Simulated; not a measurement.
# Bi4La2Au2, r2SCAN: a self-consistent calculation at fixed positions

Program: an electronic-structure code (development build), plane waves with its own PAW datasets. The cell is strained, with displaced atoms. It was generated, and needn't be a real material.

## Input

Lengths are in Å, energies in eV and positions fractional. Keys for the starting density, mixing and convergence are left out.

```yaml
crystal:
  lattice:
    - [4.637559, -0.018881, -0.021315]
    - [-0.018881, 4.593435, 0.056891]
    - [-0.04581, 0.122274, 9.612296]
  atoms:
    - { symbol: Bi, position: [0.259826, 0.249811, 0.831621] }
    - { symbol: Bi, position: [0.769027, 0.761842, 0.176867] }
    - { symbol: La, position: [0.752206, 0.756406, 0.763041] }
    - { symbol: La, position: [0.240936, 0.255992, 0.232471] }
    - { symbol: Bi, position: [0.743277, 0.249679, 0.481443] }
    - { symbol: Bi, position: [0.25242, 0.750365, 0.502678] }
    - { symbol: Au, position: [0.728378, 0.24993, 0.015029] }
    - { symbol: Au, position: [0.223259, 0.773386, 0.994331] }
kpoints:
  mp_grid: { grid: [4, 4, 2], shift: [0.0, 0.0, 0.0] }
magnetization:
  spin_polarized: false
scf:
  occupations: { method: fermi_dirac, width: 0.0304 }
  lower_state_search: "off"
hamiltonian:
  pseudopotentials: { kind: paw }
  xc: r2scan
basis:
  ecutwfc: 500
```

## Result

- Free energy: -88505.3395 eV per cell, -11063.1674 eV per atom (its zero depends on the PAW datasets)
- Energy extrapolated to zero smearing: -88505.3364 eV per cell
- Valence electrons: 120
- k-points at the start of the run: 20
- Spin: not polarised

Electrons near each atom are the smooth valence density's integral over a sphere (radii in Å: Bi 1.40, La 1.40, Au 1.40). The spheres may overlap, only waves up to 11 Å⁻¹ are summed, and the values aren't ionic charges.

| Atom | Electrons |
|---|---|
| Bi 1 | 13.06 |
| Bi 2 | 13.06 |
| La 3 | 8.23 |
| La 4 | 8.28 |
| Bi 5 | 12.92 |
| Bi 6 | 12.92 |
| Au 7 | 18.05 |
| Au 8 | 18.06 |

Long-wave Fourier components of the smooth valence density, as its integral over the cell times exp(-iG·r), in electrons:

| h k l | d, Å | Re | Im |
|---|---|---|---|
| 0 0 1 | 9.610 | 23.1 | -2.77 |
| 0 0 2 | 4.805 | 26.6 | 0.70 |
| 1 0 0 | 4.637 | 0.98 | -0.02 |
| 0 1 0 | 4.592 | 3.15 | -0.24 |
| 1 0 -1 | 4.192 | -8.09 | 1.04 |
| 0 1 1 | 4.184 | 5.35 | -0.98 |
| 1 0 1 | 4.162 | 10.8 | -2.23 |
| 0 1 -1 | 4.104 | -0.54 | -0.70 |
| 0 1 2 | 3.362 | 13.3 | -0.82 |
| 1 0 -2 | 3.352 | -14.4 | -0.21 |
| 1 0 2 | 3.321 | 12.8 | -2.08 |
| 0 1 -2 | 3.279 | -10.0 | -0.18 |
| 1 -1 0 | 3.276 | -15.5 | -6.26 |
| 1 1 0 | 3.250 | 16.3 | 4.55 |

This state isn't known to be the ground state.
